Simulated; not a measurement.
# Fe2Br2O6N6, r2SCAN: a self-consistent calculation at fixed positions

Program: an electronic-structure code (development build), plane waves with its own PAW datasets. The cell is a known structure type with other elements put in, then strained and with its atoms displaced. It was generated, and needn't be a real material.

## Input

Lengths are in Å, energies in eV and positions fractional. Keys for the starting density, mixing and convergence are left out.

```yaml
crystal:
  lattice:
    - [7.234542, -0.118718, 0.012136]
    - [-3.720084, 6.631666, -0.007883]
    - [0.010224, -0.001766, 6.194362]
  atoms:
    - { symbol: Fe, position: [0.666308, 0.332053, 0.289559] }
    - { symbol: Fe, position: [0.33128, 0.663473, 0.79147] }
    - { symbol: Br, position: [0.663982, 0.332125, 0.662801] }
    - { symbol: Br, position: [0.334199, 0.666046, 0.164105] }
    - { symbol: O, position: [0.863073, 0.724885, 0.055208] }
    - { symbol: O, position: [0.134978, 0.862806, 0.557565] }
    - { symbol: O, position: [0.2712, 0.136742, 0.0584] }
    - { symbol: O, position: [0.139433, 0.275499, 0.55488] }
    - { symbol: O, position: [0.863077, 0.131839, 0.063136] }
    - { symbol: O, position: [0.728221, 0.865232, 0.560527] }
    - { symbol: "N", position: [0.793496, 0.584048, 0.180563] }
    - { symbol: "N", position: [0.20852, 0.795459, 0.683548] }
    - { symbol: "N", position: [0.408973, 0.204212, 0.182539] }
    - { symbol: "N", position: [0.20653, 0.413764, 0.68627] }
    - { symbol: "N", position: [0.790154, 0.209203, 0.181317] }
    - { symbol: "N", position: [0.589038, 0.79681, 0.685999] }
kpoints:
  mp_grid: { grid: [3, 3, 3], shift: [0.0, 0.0, 0.0] }
magnetization:
  spin_polarized: false
scf:
  occupations: { method: fermi_dirac }
  lower_state_search: "off"
hamiltonian:
  pseudopotentials: { kind: paw }
  xc: r2scan
basis:
  ecutwfc: 500
```

## Result

- Free energy: -20264.1046 eV per cell, -1266.5065 eV per atom (its zero depends on the PAW datasets)
- Energy extrapolated to zero smearing: -20264.1016 eV per cell
- Valence electrons: 112
- k-points at the start of the run: 14
- Spin: not polarised

Electrons near each atom are the smooth valence density's integral over a sphere (radii in Å: Fe 1.40, Br 1.40, O 0.95, N 1.02). The spheres may overlap, only waves up to 11 Å⁻¹ are summed, and the values aren't ionic charges.

| Atom | Electrons |
|---|---|
| Fe 1 | 17.18 |
| Fe 2 | 17.11 |
| Br 3 | 6.14 |
| Br 4 | 6.14 |
| O 5 | 5.89 |
| O 6 | 5.92 |
| O 7 | 6.02 |
| O 8 | 5.87 |
| O 9 | 5.89 |
| O 10 | 6.00 |
| N 11 | 5.43 |
| N 12 | 5.49 |
| N 13 | 5.70 |
| N 14 | 5.41 |
| N 15 | 5.48 |
| N 16 | 5.66 |

Long-wave Fourier components of the smooth valence density, as its integral over the cell times exp(-iG·r), in electrons:

| h k l | d, Å | Re | Im |
|---|---|---|---|
| 0 1 0 | 6.570 | -10.5 | -0.28 |
| 1 -1 0 | 6.423 | -10.3 | 0.02 |
| 1 0 0 | 6.252 | -10.2 | -0.19 |
| 0 0 1 | 6.194 | 0.36 | -0.06 |
| 0 1 -1 | 4.508 | 27.7 | 1.09 |
| 0 1 1 | 4.506 | -28.2 | 0.61 |
| 1 -1 1 | 4.466 | -27.5 | 0.86 |
| 1 -1 -1 | 4.452 | 27.6 | 0.35 |
| 1 0 1 | 4.406 | 27.5 | -0.40 |
| 1 0 -1 | 4.394 | -27.5 | -0.44 |
| 1 -2 0 | 3.801 | 23.9 | -0.18 |
| 1 1 0 | 3.694 | 23.1 | 0.84 |
| 2 -1 0 | 3.616 | 23.2 | -0.36 |
| 0 2 0 | 3.285 | -34.0 | -0.12 |

This state isn't known to be the ground state.
